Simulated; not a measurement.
# Si2Ni2, PBE: a self-consistent calculation at fixed positions

Program: an electronic-structure code (development build), plane waves with its own PAW datasets. The cell is a known structure type with other elements put in, at an estimated volume. It was generated, and needn't be a real material.

## Input

Lengths are in Å, energies in eV and positions fractional. Keys for the starting density, mixing and convergence are left out.

```yaml
crystal:
  lattice:
    - [1.618723, 2.803709, 0.0]
    - [-1.618723, 2.803709, 0.0]
    - [0.0, 0.0, 5.266177]
  atoms:
    - { symbol: Si, position: [0.66667, 0.66666, 0.0] }
    - { symbol: Si, position: [0.33334, 0.33333, 0.5] }
    - { symbol: Ni, position: [0.66667, 0.66666, 0.375] }
    - { symbol: Ni, position: [0.33334, 0.33333, 0.875] }
kpoints:
  mp_grid: { grid: [6, 6, 4], shift: [0.0, 0.0, 0.0] }
magnetization:
  spin_polarized: false
scf:
  occupations: { method: fermi_dirac, width: 0.0443 }
  lower_state_search: "off"
hamiltonian:
  pseudopotentials: { kind: paw }
  xc: pbe
basis:
  ecutwfc: 420
```

## Result

- Free energy: -12946.7071 eV per cell, -3236.6768 eV per atom (its zero depends on the PAW datasets)
- Energy extrapolated to zero smearing: -12946.7036 eV per cell
- Valence electrons: 44
- k-points at the start of the run: 21
- Spin: not polarised

Electrons near each atom are the smooth valence density's integral over a sphere (radii in Å: Si 1.40, Ni 1.38). The spheres may overlap, only waves up to 11 Å⁻¹ are summed, and the values aren't ionic charges.

| Atom | Electrons |
|---|---|
| Si 1 | 5.12 |
| Si 2 | 5.12 |
| Ni 3 | 18.91 |
| Ni 4 | 18.91 |

Long-wave Fourier components of the smooth valence density, as its integral over the cell times exp(-iG·r), in electrons:

| h k l | d, Å | Re | Im |
|---|---|---|---|
| 0 1 0 | 2.804 | -14.1 | 0.00 |
| 1 0 0 | 2.804 | -14.1 | 0.00 |
| 1 1 0 | 2.804 | -14.1 | 0.00 |
| 0 0 2 | 2.633 | 1.42 | 25.5 |
| 0 1 1 | 2.475 | 15.0 | -14.1 |
| 0 1 -1 | 2.475 | -15.0 | -14.1 |
| 1 0 1 | 2.475 | 15.0 | -14.1 |
| 1 0 -1 | 2.475 | -15.0 | -14.1 |
| 1 1 1 | 2.475 | -15.0 | 14.1 |
| 1 1 -1 | 2.475 | 15.0 | 14.1 |
| 0 1 2 | 1.919 | -0.01 | -10.1 |
| 0 1 -2 | 1.919 | -0.01 | 10.1 |
| 1 0 2 | 1.919 | -0.01 | -10.1 |
| 1 0 -2 | 1.919 | -0.01 | 10.1 |

This state isn't known to be the ground state.
